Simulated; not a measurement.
# Co4Pt8Cr4, r2SCAN: a self-consistent calculation at fixed positions

Program: an electronic-structure code (development build), plane waves with its own PAW datasets. The cell is strained, with displaced atoms. It was generated, and needn't be a real material.

## Input

Lengths are in Å, energies in eV and positions fractional. Keys for the starting density, mixing and convergence are left out.

```yaml
crystal:
  lattice:
    - [7.647131, 0.387231, -0.01398]
    - [0.186759, 3.942726, 3.794581]
    - [-0.200472, -3.858904, 3.709126]
  atoms:
    - { symbol: Co, position: [0.256775, 0.731128, 0.287115] }
    - { symbol: Co, position: [0.262361, 0.285728, 0.727169] }
    - { symbol: Co, position: [0.712668, 0.799787, 0.227854] }
    - { symbol: Co, position: [0.771163, 0.261123, 0.743196] }
    - { symbol: Pt, position: [0.987552, 0.5565, 0.009761] }
    - { symbol: Pt, position: [0.994171, 0.971725, 0.488039] }
    - { symbol: Pt, position: [0.493597, 0.472692, 0.98447] }
    - { symbol: Pt, position: [0.491667, 0.98065, 0.486117] }
    - { symbol: Pt, position: [0.210553, 0.2874, 0.258099] }
    - { symbol: Pt, position: [0.283315, 0.749207, 0.764188] }
    - { symbol: Pt, position: [0.759687, 0.210422, 0.207634] }
    - { symbol: Pt, position: [0.765191, 0.714614, 0.768051] }
    - { symbol: Cr, position: [0.033491, 0.002177, 0.029076] }
    - { symbol: Cr, position: [0.99025, 0.51777, 0.521256] }
    - { symbol: Cr, position: [0.489689, 0.053914, 0.936732] }
    - { symbol: Cr, position: [0.481423, 0.45676, 0.491323] }
kpoints:
  mp_grid: { grid: [3, 4, 4], shift: [0.5, 0.0, 0.5] }
magnetization:
  spin_polarized: false
scf:
  occupations: { method: cold, width: 0.2739 }
  lower_state_search: "off"
hamiltonian:
  pseudopotentials: { kind: paw }
  xc: r2scan
basis:
  ecutwfc: 500
```

## Result

- Free energy: -134343.2292 eV per cell, -8396.4518 eV per atom (its zero depends on the PAW datasets)
- Energy extrapolated to zero smearing: -134343.1833 eV per cell
- Valence electrons: 268
- k-points at the start of the run: 24
- Spin: not polarised

Electrons near each atom are the smooth valence density's integral over a sphere (radii in Å: Co 1.39, Pt 1.40, Cr 1.40). The spheres may overlap, only waves up to 11 Å⁻¹ are summed, and the values aren't ionic charges.

| Atom | Electrons |
|---|---|
| Co 1 | 16.97 |
| Co 2 | 17.03 |
| Co 3 | 16.95 |
| Co 4 | 16.76 |
| Pt 5 | 17.55 |
| Pt 6 | 17.20 |
| Pt 7 | 17.38 |
| Pt 8 | 17.21 |
| Pt 9 | 17.34 |
| Pt 10 | 17.33 |
| Pt 11 | 17.25 |
| Pt 12 | 17.46 |
| Cr 13 | 13.62 |
| Cr 14 | 13.59 |
| Cr 15 | 13.82 |
| Cr 16 | 13.53 |

Long-wave Fourier components of the smooth valence density, as its integral over the cell times exp(-iG·r), in electrons:

| h k l | d, Å | Re | Im |
|---|---|---|---|
| 1 0 0 | 7.619 | -0.56 | -3.66 |
| 0 1 0 | 5.459 | -4.15 | 1.22 |
| 0 0 1 | 5.338 | 0.97 | 2.31 |
| 1 1 0 | 4.584 | -0.66 | 14.5 |
| 1 0 -1 | 4.529 | 0.86 | 17.6 |
| 1 -1 0 | 4.304 | -1.61 | 3.27 |
| 1 0 1 | 4.230 | -0.49 | 2.54 |
| 0 1 -1 | 3.885 | -13.4 | 9.07 |
| 2 0 0 | 3.809 | -9.58 | 10.1 |
| 0 1 1 | 3.751 | -1.79 | -13.3 |
| 1 1 -1 | 3.611 | -4.11 | 5.48 |
| 1 -1 -1 | 3.372 | -15.5 | -3.48 |
| 1 1 1 | 3.358 | 6.70 | -3.29 |
| 1 -1 1 | 3.329 | 19.6 | -11.3 |

This state isn't known to be the ground state.
